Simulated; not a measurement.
# CrN, a composed functional: a self-consistent calculation at fixed positions

Program: an electronic-structure code (development build), plane waves with its own PAW datasets. The cell matches entry 1008956 of the Crystallography Open Database, at 1.010 times its volume per atom.

## Input

Lengths are in Å, energies in eV and positions fractional. Keys for the starting density, mixing and convergence are left out.

```yaml
crystal:
  lattice:
    - [0.0, 2.081143, 2.081143]
    - [2.081143, 0.0, 2.081143]
    - [2.081143, 2.081143, 0.0]
  atoms:
    - { symbol: Cr, position: [0.0, 0.0, 0.0] }
    - { symbol: "N", position: [0.5, 0.5, 0.5] }
kpoints:
  mp_grid: { grid: [5, 5, 5], shift: [0, 0, 0] }
magnetization:
  spin_polarized: false
scf:
  occupations: { method: methfessel_paxton, width: 0.0169 }
hamiltonian:
  pseudopotentials: { kind: paw }
  xc: { exchange: pbesol, correlation: pbesol, exx: { coeff: 0.422 } }
basis:
  ecutwfc: 420
```

## Result

The hybrid ran on the mesh above. Its free energy and density were then corrected to a 7×7×7 mesh, by adding the change that a PBEsol run showed between the two meshes.

- Free energy: -3740.5854 eV per cell, -1870.2927 eV per atom (its zero depends on the PAW datasets)
- Valence electrons: 19
- k-points at the start of the run: 10
- Spin: not polarised

Electrons near each atom are the smooth valence density's integral over a sphere (radii in Å: Cr 1.40, N 1.02). The spheres may overlap, only waves up to 11 Å⁻¹ are summed, and the values aren't ionic charges.

| Atom | Electrons |
|---|---|
| Cr 1 | 13.97 |
| N 2 | 5.00 |

Long-wave Fourier components of the smooth valence density, as its integral over the cell times exp(-iG·r), in electrons:

| h k l | d, Å | Re | Im |
|---|---|---|---|
| 0 0 1 | 2.403 | 5.12 | 0.00 |
| 0 1 0 | 2.403 | 5.12 | 0.00 |
| 1 0 0 | 2.403 | 5.12 | 0.00 |
| 1 1 1 | 2.403 | 5.12 | 0.00 |
| 0 1 1 | 2.081 | 8.97 | 0.00 |
| 1 0 1 | 2.081 | 8.97 | 0.00 |
| 1 1 0 | 2.081 | 8.97 | 0.00 |
| 0 1 -1 | 1.472 | 5.23 | 0.00 |
| 1 0 -1 | 1.472 | 5.23 | 0.00 |
| 1 1 2 | 1.472 | 5.23 | 0.00 |
| 1 2 1 | 1.472 | 5.23 | 0.00 |
| 1 -1 0 | 1.472 | 5.23 | 0.00 |
| 2 1 1 | 1.472 | 5.23 | 0.00 |
| 0 1 2 | 1.255 | 2.60 | 0.00 |

A later search on this cell and these settings reached a state 697 meV per atom lower, so the state above isn't the ground state.
